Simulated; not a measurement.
# C2Br6F6Si2, a composed functional: a self-consistent calculation at fixed positions

Program: an electronic-structure code (development build), plane waves with its own PAW datasets. The cell is a known structure type with other elements put in, at an estimated volume. It was generated, and needn't be a real material.

## Input

Lengths are in Å, energies in eV and positions fractional. Keys for the starting density, mixing and convergence are left out.

```yaml
crystal:
  lattice:
    - [6.03162, 4.860416, 0.0]
    - [6.03162, -4.860416, 0.0]
    - [0.306139, 0.0, -6.443929]
  atoms:
    - { symbol: C, position: [0.3542, 0.3542, 0.2408] }
    - { symbol: C, position: [0.6458, 0.6458, 0.7592] }
    - { symbol: Br, position: [0.3005, 0.9488, 0.19383] }
    - { symbol: Br, position: [0.0512, 0.6995, 0.80617] }
    - { symbol: Br, position: [0.6995, 0.0512, 0.80617] }
    - { symbol: Br, position: [0.9488, 0.3005, 0.19383] }
    - { symbol: F, position: [0.37036, 0.37036, 0.0265] }
    - { symbol: F, position: [0.62964, 0.62964, 0.9735] }
    - { symbol: Br, position: [0.17275, 0.17275, 0.6389] }
    - { symbol: Br, position: [0.82725, 0.82725, 0.3611] }
    - { symbol: Si, position: [0.19175, 0.19175, 0.31805] }
    - { symbol: Si, position: [0.80825, 0.80825, 0.68195] }
    - { symbol: F, position: [0.52016, 0.29056, 0.3157] }
    - { symbol: F, position: [0.70944, 0.47984, 0.6843] }
    - { symbol: F, position: [0.47984, 0.70944, 0.6843] }
    - { symbol: F, position: [0.29056, 0.52016, 0.3157] }
kpoints:
  mp_grid: { grid: [3, 3, 3], shift: [0.5, 0.5, 0.5] }
magnetization:
  spin_polarized: false
scf:
  occupations: { method: fermi_dirac }
  lower_state_search: "off"
hamiltonian:
  pseudopotentials: { kind: paw }
  xc: { exchange: r2scan, correlation: pbesol }
basis:
  ecutwfc: 500
```

## Result

- Free energy: -23452.5721 eV per cell, -1465.7858 eV per atom (its zero depends on the PAW datasets)
- Energy extrapolated to zero smearing: -23452.5721 eV per cell
- Valence electrons: 100
- k-points at the start of the run: 10
- Spin: not polarised

Electrons near each atom are the smooth valence density's integral over a sphere (radii in Å: C 1.06, Br 1.40, F 0.96, Si 1.40). The spheres may overlap, only waves up to 11 Å⁻¹ are summed, and the values aren't ionic charges.

| Atom | Electrons |
|---|---|
| C 1 | 5.16 |
| C 2 | 5.16 |
| Br 3 | 6.29 |
| Br 4 | 6.29 |
| Br 5 | 6.29 |
| Br 6 | 6.29 |
| F 7 | 6.85 |
| F 8 | 6.85 |
| Br 9 | 6.29 |
| Br 10 | 6.29 |
| Si 11 | 4.52 |
| Si 12 | 4.52 |
| F 13 | 6.86 |
| F 14 | 6.86 |
| F 15 | 6.86 |
| F 16 | 6.86 |

Long-wave Fourier components of the smooth valence density, as its integral over the cell times exp(-iG·r), in electrons:

| h k l | d, Å | Re | Im |
|---|---|---|---|
| 0 1 0 | 7.566 | -14.6 | 0.00 |
| 1 0 0 | 7.566 | -14.6 | 0.00 |
| 0 0 1 | 6.444 | 0.88 | 0.00 |
| 1 1 0 | 6.025 | -3.04 | 0.00 |
| 0 1 1 | 4.979 | -23.2 | 0.00 |
| 1 0 1 | 4.979 | -23.2 | 0.00 |
| 1 -1 0 | 4.860 | 24.5 | 0.00 |
| 0 1 -1 | 4.835 | 15.2 | 0.00 |
| 1 0 -1 | 4.835 | 15.2 | 0.00 |
| 1 1 1 | 4.509 | 14.6 | 0.00 |
| 1 1 -1 | 4.300 | -14.7 | 0.00 |
| 1 -1 1 | 3.880 | 0.90 | 0.00 |
| 1 -1 -1 | 3.880 | 0.90 | 0.00 |
| 0 2 0 | 3.783 | -7.82 | 0.00 |

This state isn't known to be the ground state.
